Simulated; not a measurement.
# LiZnP, r2SCAN: a self-consistent calculation at fixed positions

Program: an electronic-structure code (development build), plane waves with its own PAW datasets. The cell matches entry 1538772 of the Crystallography Open Database, at 1.018 times its volume per atom.

## Input

Lengths are in Å, energies in eV and positions fractional. Keys for the starting density, mixing and convergence are left out.

```yaml
crystal:
  lattice:
    - [0.0, 2.906221, 2.906221]
    - [2.906221, 0.0, 2.906221]
    - [2.906221, 2.906221, 0.0]
  atoms:
    - { symbol: Li, position: [0.75, 0.75, 0.75] }
    - { symbol: Zn, position: [0.25, 0.25, 0.25] }
    - { symbol: P, position: [0.0, 0.0, 0.0] }
kpoints:
  mp_grid: { grid: [5, 5, 5], shift: [0.0, 0.0, 0.0] }
magnetization:
  spin_polarized: false
scf:
  occupations: { method: fermi_dirac, width: 0.0885 }
  lower_state_search: "off"
hamiltonian:
  pseudopotentials: { kind: paw }
  xc: r2scan
basis:
  ecutwfc: 500
```

## Result

- Free energy: -4291.8864 eV per cell, -1430.6288 eV per atom (its zero depends on the PAW datasets)
- Energy extrapolated to zero smearing: -4291.8864 eV per cell
- Valence electrons: 20
- k-points at the start of the run: 10
- Spin: not polarised

Electrons near each atom are the smooth valence density's integral over a sphere (radii in Å: Li 1.40, Zn 1.40, P 1.39). The spheres may overlap, only waves up to 11 Å⁻¹ are summed, and the values aren't ionic charges.

| Atom | Electrons |
|---|---|
| Li 1 | 2.84 |
| Zn 2 | 11.21 |
| P 3 | 4.60 |

Long-wave Fourier components of the smooth valence density, as its integral over the cell times exp(-iG·r), in electrons:

| h k l | d, Å | Re | Im |
|---|---|---|---|
| 0 0 1 | 3.356 | 2.29 | -6.96 |
| 0 1 0 | 3.356 | 2.29 | -6.96 |
| 1 0 0 | 3.356 | 2.29 | -6.96 |
| 1 1 1 | 3.356 | 2.29 | 6.96 |
| 0 1 1 | 2.906 | -8.40 | 0.00 |
| 1 0 1 | 2.906 | -8.40 | 0.00 |
| 1 1 0 | 2.906 | -8.40 | 0.00 |
| 0 1 -1 | 2.055 | 8.39 | 0.00 |
| 1 0 -1 | 2.055 | 8.39 | 0.00 |
| 1 1 2 | 2.055 | 8.39 | 0.00 |
| 1 -1 0 | 2.055 | 8.39 | 0.00 |
| 1 2 1 | 2.055 | 8.39 | 0.00 |
| 2 1 1 | 2.055 | 8.39 | 0.00 |
| 0 1 2 | 1.752 | -0.07 | 4.31 |

This state isn't known to be the ground state.
